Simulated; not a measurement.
# Se4Pd2O10, PBE: a self-consistent calculation at fixed positions

Program: an electronic-structure code (development build), plane waves with its own PAW datasets. The cell is strained, with displaced atoms. It was generated, and needn't be a real material.

## Input

Lengths are in Å, energies in eV and positions fractional. Keys for the starting density, mixing and convergence are left out.

```yaml
crystal:
  lattice:
    - [-0.082947, 5.588458, 0.040773]
    - [6.198267, -2.885379, -0.02668]
    - [2.240992, -0.083405, -7.03996]
  atoms:
    - { symbol: Se, position: [0.46509, 0.730208, 0.322373] }
    - { symbol: Se, position: [0.705862, 0.269202, 0.18748] }
    - { symbol: Se, position: [0.570499, 0.275563, 0.70044] }
    - { symbol: Se, position: [0.259937, 0.720914, 0.839637] }
    - { symbol: Pd, position: [0.998516, 0.987053, 0.511602] }
    - { symbol: Pd, position: [0.03358, 0.025523, 0.993475] }
    - { symbol: O, position: [0.651802, 0.756097, 0.493962] }
    - { symbol: O, position: [0.905465, 0.257612, 0.978647] }
    - { symbol: O, position: [0.347094, 0.251022, 0.505363] }
    - { symbol: O, position: [0.096521, 0.729626, 0.038114] }
    - { symbol: O, position: [0.449838, 0.992284, 0.24748] }
    - { symbol: O, position: [0.549828, 0.987215, 0.734768] }
    - { symbol: O, position: [0.64769, 0.731637, 0.14288] }
    - { symbol: O, position: [0.888433, 0.2691, 0.372639] }
    - { symbol: O, position: [0.361038, 0.246881, 0.851595] }
    - { symbol: O, position: [0.120718, 0.750172, 0.639644] }
kpoints:
  mp_grid: { grid: [4, 3, 3], shift: [0.0, 0.0, 0.0] }
magnetization:
  spin_polarized: false
scf:
  occupations: { method: fermi_dirac }
  lower_state_search: "off"
hamiltonian:
  pseudopotentials: { kind: paw }
  xc: pbe
basis:
  ecutwfc: 420
```

## Result

- Free energy: -41479.2527 eV per cell, -2592.4533 eV per atom (its zero depends on the PAW datasets)
- Energy extrapolated to zero smearing: -41479.2482 eV per cell
- Valence electrons: 160
- k-points at the start of the run: 19
- Spin: not polarised

Electrons near each atom are the smooth valence density's integral over a sphere (radii in Å: Se 1.40, Pd 1.40, O 0.95). The spheres may overlap, only waves up to 11 Å⁻¹ are summed, and the values aren't ionic charges.

| Atom | Electrons |
|---|---|
| Se 1 | 16.91 |
| Se 2 | 16.06 |
| Se 3 | 16.49 |
| Se 4 | 16.40 |
| Pd 5 | 17.49 |
| Pd 6 | 17.49 |
| O 7 | 5.89 |
| O 8 | 5.58 |
| O 9 | 5.62 |
| O 10 | 5.63 |
| O 11 | 5.85 |
| O 12 | 5.72 |
| O 13 | 5.71 |
| O 14 | 5.68 |
| O 15 | 6.01 |
| O 16 | 5.79 |

Long-wave Fourier components of the smooth valence density, as its integral over the cell times exp(-iG·r), in electrons:

| h k l | d, Å | Re | Im |
|---|---|---|---|
| 0 0 1 | 7.037 | 1.13 | 1.27 |
| 0 1 0 | 5.864 | 32.1 | -0.60 |
| 0 1 1 | 5.380 | 1.81 | -1.46 |
| 1 -1 0 | 5.091 | -7.31 | -3.13 |
| 1 0 0 | 4.997 | -5.92 | -0.87 |
| 1 -1 -1 | 4.442 | -35.5 | -2.13 |
| 1 0 1 | 4.319 | 34.5 | -1.78 |
| 0 1 -1 | 3.953 | -5.50 | -4.57 |
| 1 0 -1 | 3.867 | -8.87 | -8.89 |
| 1 -1 1 | 3.867 | 7.22 | -2.14 |
| 0 1 2 | 3.527 | 7.49 | 0.38 |
| 0 0 2 | 3.519 | 1.47 | 1.85 |
| 1 -2 -1 | 3.285 | 21.7 | 3.65 |
| 1 -2 0 | 3.239 | 45.9 | -1.22 |

This state isn't known to be the ground state.
